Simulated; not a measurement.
# P2Li6, r2SCAN0: a self-consistent calculation at fixed positions

Program: an electronic-structure code (development build), plane waves with its own PAW datasets. The cell matches entry 1010290 of the Crystallography Open Database, at 1.018 times its volume per atom.

## Input

Lengths are in Å, energies in eV and positions fractional. Keys for the starting density, mixing and convergence are left out.

```yaml
crystal:
  lattice:
    - [2.144426, 3.714252, 0.0]
    - [-2.144426, 3.714252, 0.0]
    - [0.0, 0.0, 7.623171]
  atoms:
    - { symbol: P, position: [0.3333, 0.3334, 0.25] }
    - { symbol: P, position: [0.6666, 0.6667, 0.75] }
    - { symbol: Li, position: [0.0, 0.0, 0.25] }
    - { symbol: Li, position: [0.0, 0.0, 0.75] }
    - { symbol: Li, position: [0.3333, 0.3334, 0.583] }
    - { symbol: Li, position: [0.6666, 0.6667, 0.083] }
    - { symbol: Li, position: [0.3333, 0.3334, 0.917] }
    - { symbol: Li, position: [0.6667, 0.6667, 0.417] }
kpoints:
  mp_grid: { grid: [3, 3, 2], shift: [0, 0, 0] }
magnetization:
  spin_polarized: false
scf:
  occupations: { method: fermi_dirac, width: 0.0354 }
hamiltonian:
  pseudopotentials: { kind: paw }
  xc: r2scan0
basis:
  ecutwfc: 500
```

## Result

The hybrid ran on the mesh above. Its free energy and density were then corrected to a 5×5×3 mesh, by adding the change that an r2SCAN run showed between the two meshes.

- Free energy: -2755.0452 eV per cell, -344.3807 eV per atom (its zero depends on the PAW datasets)
- Valence electrons: 28
- k-points at the start of the run: 10
- Spin: not polarised

Electrons near each atom are the smooth valence density's integral over a sphere (radii in Å: P 1.39, Li 1.40). The spheres may overlap, only waves up to 11 Å⁻¹ are summed, and the values aren't ionic charges.

| Atom | Electrons |
|---|---|
| P 1 | 4.52 |
| P 2 | 4.52 |
| Li 3 | 2.89 |
| Li 4 | 2.89 |
| Li 5 | 2.72 |
| Li 6 | 2.72 |
| Li 7 | 2.72 |
| Li 8 | 2.72 |

Long-wave Fourier components of the smooth valence density, as its integral over the cell times exp(-iG·r), in electrons:

| h k l | d, Å | Re | Im |
|---|---|---|---|
| 0 0 2 | 3.812 | -5.82 | 0.00 |
| 0 1 0 | 3.714 | -2.81 | 0.00 |
| 1 0 0 | 3.714 | -2.81 | 0.00 |
| 1 1 0 | 3.714 | -2.81 | 0.00 |
| 0 1 1 | 3.339 | -0.63 | 0.00 |
| 0 1 -1 | 3.339 | 0.63 | 0.00 |
| 1 0 1 | 3.339 | -0.63 | 0.00 |
| 1 0 -1 | 3.339 | 0.62 | 0.00 |
| 1 1 1 | 3.339 | 0.63 | 0.00 |
| 1 1 -1 | 3.339 | -0.63 | 0.00 |
| 0 1 2 | 2.660 | -4.01 | 0.00 |
| 0 1 -2 | 2.660 | -4.01 | 0.00 |
| 1 0 2 | 2.660 | -4.01 | 0.00 |
| 1 0 -2 | 2.660 | -4.01 | 0.00 |

This state isn't known to be the ground state.
